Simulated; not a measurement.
# La4Sn2Fe10, r2SCAN: a self-consistent calculation at fixed positions

Program: an electronic-structure code (development build), plane waves with its own PAW datasets. The cell is a known structure type with other elements put in, at an estimated volume. It was generated, and needn't be a real material.

## Input

Lengths are in Å, energies in eV and positions fractional. Keys for the starting density, mixing and convergence are left out.

```yaml
crystal:
  lattice:
    - [4.421358, 0.0, 0.0]
    - [2.210679, -8.17165, 0.0]
    - [0.0, 0.0, -8.902994]
  atoms:
    - { symbol: La, position: [0.7941, 0.4118, 0.75] }
    - { symbol: La, position: [0.2059, 0.5882, 0.25] }
    - { symbol: La, position: [0.0, 0.0, 0.0] }
    - { symbol: La, position: [0.0, 0.0, 0.5] }
    - { symbol: Sn, position: [0.44414, 0.11172, 0.75] }
    - { symbol: Sn, position: [0.55586, 0.88828, 0.25] }
    - { symbol: Fe, position: [0.18537, 0.62926, 0.89151] }
    - { symbol: Fe, position: [0.81463, 0.37074, 0.39151] }
    - { symbol: Fe, position: [0.81463, 0.37074, 0.10849] }
    - { symbol: Fe, position: [0.18537, 0.62926, 0.60849] }
    - { symbol: Fe, position: [0.34295, 0.3141, 0.98612] }
    - { symbol: Fe, position: [0.65705, 0.6859, 0.48612] }
    - { symbol: Fe, position: [0.65705, 0.6859, 0.01388] }
    - { symbol: Fe, position: [0.34295, 0.3141, 0.51388] }
    - { symbol: Fe, position: [0.60411, 0.79178, 0.75] }
    - { symbol: Fe, position: [0.39589, 0.20822, 0.25] }
kpoints:
  mp_grid: { grid: [4, 3, 2], shift: [0.0, 0.5, 0.0] }
magnetization:
  spin_polarized: false
scf:
  occupations: { method: methfessel_paxton, width: 0.0159 }
  lower_state_search: "off"
hamiltonian:
  pseudopotentials: { kind: paw }
  xc: r2scan
basis:
  ecutwfc: 500
```

## Result

- Free energy: -81981.5647 eV per cell, -5123.8478 eV per atom (its zero depends on the PAW datasets)
- Energy extrapolated to zero smearing: -81981.5646 eV per cell
- Valence electrons: 232
- k-points at the start of the run: 14
- Spin: not polarised

Electrons near each atom are the smooth valence density's integral over a sphere (radii in Å: La 1.40, Sn 1.40, Fe 1.40). The spheres may overlap, only waves up to 11 Å⁻¹ are summed, and the values aren't ionic charges.

| Atom | Electrons |
|---|---|
| La 1 | 8.29 |
| La 2 | 8.29 |
| La 3 | 8.17 |
| La 4 | 8.17 |
| Sn 5 | 12.50 |
| Sn 6 | 12.50 |
| Fe 7 | 15.52 |
| Fe 8 | 15.52 |
| Fe 9 | 15.52 |
| Fe 10 | 15.52 |
| Fe 11 | 15.59 |
| Fe 12 | 15.59 |
| Fe 13 | 15.59 |
| Fe 14 | 15.59 |
| Fe 15 | 15.47 |
| Fe 16 | 15.47 |

Long-wave Fourier components of the smooth valence density, as its integral over the cell times exp(-iG·r), in electrons:

| h k l | d, Å | Re | Im |
|---|---|---|---|
| 0 1 0 | 8.172 | -35.5 | 0.00 |
| 0 1 1 | 6.020 | -26.1 | 0.00 |
| 0 1 -1 | 6.020 | 26.1 | 0.00 |
| 0 0 2 | 4.452 | 16.2 | 0.00 |
| 1 0 0 | 4.268 | -33.2 | 0.00 |
| 1 1 0 | 4.268 | -33.2 | 0.00 |
| 0 2 0 | 4.086 | -41.4 | 0.00 |
| 0 1 2 | 3.909 | -28.0 | 0.00 |
| 0 1 -2 | 3.909 | -28.0 | 0.00 |
| 1 0 1 | 3.849 | 13.7 | 0.00 |
| 1 0 -1 | 3.849 | -13.7 | 0.00 |
| 1 1 1 | 3.849 | -13.7 | 0.00 |
| 1 1 -1 | 3.849 | 13.7 | 0.00 |
| 0 2 1 | 3.713 | 25.2 | 0.00 |

This state isn't known to be the ground state.
